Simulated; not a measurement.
# LiRuF6, a composed functional: a self-consistent calculation at fixed positions

Program: an electronic-structure code (development build), plane waves with its own PAW datasets. The cell is a known structure type with other elements put in, at an estimated volume. It was generated, and needn't be a real material.

## Input

Lengths are in Å, energies in eV and positions fractional. Keys for the starting density, mixing and convergence are left out.

```yaml
crystal:
  lattice:
    - [2.50915683, 4.3459876, 0.0]
    - [-2.50915683, 4.3459876, 0.0]
    - [-2.50915683, 1.44865889, 4.50326428]
  atoms:
    - { symbol: Li, position: [0.5, 0.0, 0.5] }
    - { symbol: Ru, position: [0.0, 0.0, 0.0] }
    - { symbol: F, position: [0.238, 0.1248, 0.7609] }
    - { symbol: F, position: [0.6372, 0.4771, 0.7609] }
    - { symbol: F, position: [0.8857, 0.8763, 0.7609] }
    - { symbol: F, position: [0.762, 0.8752, 0.2391] }
    - { symbol: F, position: [0.3628, 0.5229, 0.2391] }
    - { symbol: F, position: [0.1143, 0.1237, 0.2391] }
kpoints:
  mp_grid: { grid: [4, 5, 4], shift: [0.5, 0.0, 0.5] }
magnetization:
  spin_polarized: false
scf:
  occupations: { method: fermi_dirac, width: 0.0317 }
  lower_state_search: "off"
hamiltonian:
  pseudopotentials: { kind: paw }
  xc:
    exchange: { pbe: { weight: 1.0, kappa: 0.625, mu: 0.1129 } }
    correlation: { pbe: { weight: 1.0, beta: 0.0704 } }
basis:
  ecutwfc: 420
```

## Result

- Free energy: -10782.3381 eV per cell, -1347.7923 eV per atom (its zero depends on the PAW datasets)
- Energy extrapolated to zero smearing: -10782.3067 eV per cell
- Valence electrons: 61
- k-points at the start of the run: 40
- Spin: not polarised

Electrons near each atom are the smooth valence density's integral over a sphere (radii in Å: Li 1.40, Ru 1.40, F 0.96). The spheres may overlap, only waves up to 11 Å⁻¹ are summed, and the values aren't ionic charges.

| Atom | Electrons |
|---|---|
| Li 1 | 3.38 |
| Ru 2 | 16.44 |
| F 3 | 6.69 |
| F 4 | 6.69 |
| F 5 | 6.69 |
| F 6 | 6.69 |
| F 7 | 6.69 |
| F 8 | 6.69 |

Long-wave Fourier components of the smooth valence density, as its integral over the cell times exp(-iG·r), in electrons:

| h k l | d, Å | Re | Im |
|---|---|---|---|
| 0 0 1 | 4.503 | 12.5 | 0.00 |
| 0 1 1 | 4.137 | 11.7 | 0.00 |
| 1 0 0 | 4.137 | 11.7 | 0.00 |
| 1 1 0 | 4.137 | 11.7 | 0.00 |
| 0 1 0 | 3.655 | 17.8 | 0.00 |
| 1 0 -1 | 3.655 | 17.8 | 0.00 |
| 1 1 1 | 3.655 | 17.8 | 0.00 |
| 0 1 2 | 2.667 | 5.94 | 0.00 |
| 1 0 1 | 2.667 | 5.94 | 0.00 |
| 1 1 -1 | 2.667 | 5.94 | 0.00 |
| 1 2 1 | 2.509 | -3.99 | 0.00 |
| 1 -1 -1 | 2.509 | -3.99 | 0.00 |
| 2 1 0 | 2.509 | -3.99 | 0.00 |
| 0 1 -1 | 2.295 | 4.35 | 0.00 |

This state isn't known to be the ground state.
